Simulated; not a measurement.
# Sr2Ni2O4, LDA: a self-consistent calculation at fixed positions

Program: an electronic-structure code (development build), plane waves with its own PAW datasets. The cell is strained, with displaced atoms. It was generated, and needn't be a real material.

## Input

Lengths are in Å, energies in eV and positions fractional. Keys for the starting density, mixing and convergence are left out.

```yaml
crystal:
  lattice:
    - [3.563922, -0.007249, 0.001841]
    - [1.798523, -8.101306, -0.003089]
    - [-0.002013, -0.001919, -3.888065]
  atoms:
    - { symbol: Sr, position: [0.348095, 0.323477, 0.751093] }
    - { symbol: Sr, position: [0.659509, 0.656398, 0.242526] }
    - { symbol: Ni, position: [0.087717, 0.881571, 0.741828], spin: 2, spin_axis: [0.44693, -0.00135, -0.89457] }
    - { symbol: Ni, position: [0.935052, 0.122649, 0.2696], spin: 2, spin_axis: [0.44749, -0.00047, 0.89429] }
    - { symbol: O, position: [0.952523, 0.114462, 0.75469] }
    - { symbol: O, position: [0.062171, 0.886154, 0.238103] }
    - { symbol: O, position: [0.20167, 0.641633, 0.751736] }
    - { symbol: O, position: [0.825294, 0.359328, 0.246893] }
kpoints:
  mp_grid: { grid: [5, 3, 5], shift: [0.5, 0.0, 0.5] }
magnetization:
  noncollinear: true
  spin_orbit: false
scf:
  occupations: { method: cold, width: 0.0153 }
hamiltonian:
  pseudopotentials: { kind: paw }
  xc: lda
basis:
  ecutwfc: 420
```

## Result

- Free energy: -20660.8178 eV per cell, -2582.6022 eV per atom (its zero depends on the PAW datasets)
- Energy extrapolated to zero smearing: -20660.8179 eV per cell
- Valence electrons: 80
- k-points at the start of the run: 38
- Spin: spinor wavefunctions
- Total spin moment of the cell: about (1.6, 0.0, -0.3) μB

Electrons near each atom are the smooth valence density's integral over a sphere (radii in Å: Sr 1.40, Ni 1.38, O 0.95). The spheres may overlap, only waves up to 11 Å⁻¹ are summed, and the values aren't ionic charges. The spin moments are the program's own, under a smooth weight round each atom that overlaps its neighbours', so an atom can show some of a neighbour's spin and they needn't add up to the total.

| Atom | Electrons | Spin moment (x, y, z), μB |
|---|---|---|
| Sr 1 | 8.17 | 0.00, 0.00, 0.00 |
| Sr 2 | 8.15 | 0.00, 0.00, 0.00 |
| Ni 3 | 18.14 | 0.66, 0.00, -0.13 |
| Ni 4 | 18.19 | 0.59, 0.00, -0.12 |
| O 5 | 5.66 | 0.19, 0.00, -0.04 |
| O 6 | 5.62 | 0.21, 0.00, -0.04 |
| O 7 | 5.59 | 0.06, 0.00, -0.01 |
| O 8 | 5.61 | 0.06, 0.00, -0.01 |

Long-wave Fourier components of the smooth valence density, as its integral over the cell times exp(-iG·r), in electrons:

| h k l | d, Å | Re | Im |
|---|---|---|---|
| 0 1 0 | 8.098 | 17.5 | -0.87 |
| 0 2 0 | 4.049 | -5.23 | -0.84 |
| 0 0 1 | 3.888 | -1.60 | 0.10 |
| 0 1 1 | 3.506 | -13.2 | 1.97 |
| 0 1 -1 | 3.504 | 9.79 | 0.09 |
| 1 1 0 | 3.484 | 36.3 | -3.38 |
| 1 0 0 | 3.478 | 32.0 | -2.40 |
| 1 2 0 | 2.980 | 18.0 | 0.19 |
| 1 -1 0 | 2.969 | 13.6 | -0.78 |
| 0 2 1 | 2.806 | -16.7 | 0.69 |
| 0 2 -1 | 2.803 | 16.3 | 1.34 |
| 0 3 0 | 2.699 | -5.64 | 2.15 |
| 1 1 -1 | 2.596 | 16.2 | -0.59 |
| 1 0 -1 | 2.594 | -24.2 | 1.21 |

This state isn't known to be the ground state.
